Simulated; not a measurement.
# P2Cu2Th, PBE: a self-consistent calculation at fixed positions

Program: an electronic-structure code (development build), plane waves with its own PAW datasets. The cell is strained, with displaced atoms. It was generated, and needn't be a real material.

## Input

Lengths are in Å, energies in eV and positions fractional. Keys for the starting density, mixing and convergence are left out.

```yaml
crystal:
  lattice:
    - [2.061994, 3.49669, 0.030634]
    - [-1.993343, 3.457054, 0.007516]
    - [0.037129, 0.035374, 6.524785]
  atoms:
    - { symbol: P, position: [0.301241, 0.317701, 0.277428] }
    - { symbol: P, position: [0.596562, 0.703021, 0.726867] }
    - { symbol: Cu, position: [0.349657, 0.354241, 0.646413] }
    - { symbol: Cu, position: [0.675376, 0.695276, 0.368791] }
    - { symbol: Th, position: [0.017933, 0.96042, 0.012138] }
kpoints:
  mp_grid: { grid: [5, 5, 3], shift: [0.5, 0.5, 0.0] }
magnetization:
  spin_polarized: false
scf:
  occupations: { method: fermi_dirac }
  lower_state_search: "off"
hamiltonian:
  pseudopotentials: { kind: paw }
  xc: pbe
basis:
  ecutwfc: 420
```

## Result

- Free energy: -27998.8128 eV per cell, -5599.7626 eV per atom (its zero depends on the PAW datasets)
- Energy extrapolated to zero smearing: -27998.8096 eV per cell
- Valence electrons: 60
- k-points at the start of the run: 38
- Spin: not polarised

Electrons near each atom are the smooth valence density's integral over a sphere (radii in Å: P 1.39, Cu 1.40, Th 1.40). The spheres may overlap, only waves up to 11 Å⁻¹ are summed, and the values aren't ionic charges.

| Atom | Electrons |
|---|---|
| P 1 | 4.85 |
| P 2 | 4.91 |
| Cu 3 | 18.77 |
| Cu 4 | 18.75 |
| Th 5 | 8.57 |

Long-wave Fourier components of the smooth valence density, as its integral over the cell times exp(-iG·r), in electrons:

| h k l | d, Å | Re | Im |
|---|---|---|---|
| 0 0 1 | 6.524 | -15.0 | 0.42 |
| 1 0 0 | 3.533 | -13.8 | -0.29 |
| 1 1 0 | 3.476 | -12.6 | 3.60 |
| 0 1 0 | 3.473 | -11.5 | 3.67 |
| 0 0 2 | 3.262 | -4.90 | -0.09 |
| 1 0 1 | 3.127 | 30.4 | -5.40 |
| 1 0 -1 | 3.087 | -2.25 | 1.25 |
| 1 1 1 | 3.082 | -2.30 | 3.91 |
| 0 1 -1 | 3.071 | -3.19 | 2.24 |
| 0 1 1 | 3.060 | 28.7 | -4.86 |
| 1 1 -1 | 3.054 | 29.4 | -5.33 |
| 1 0 2 | 2.415 | -15.5 | 3.27 |
| 1 1 2 | 2.392 | 25.6 | -7.78 |
| 0 1 -2 | 2.383 | 26.5 | -0.69 |

This state isn't known to be the ground state.
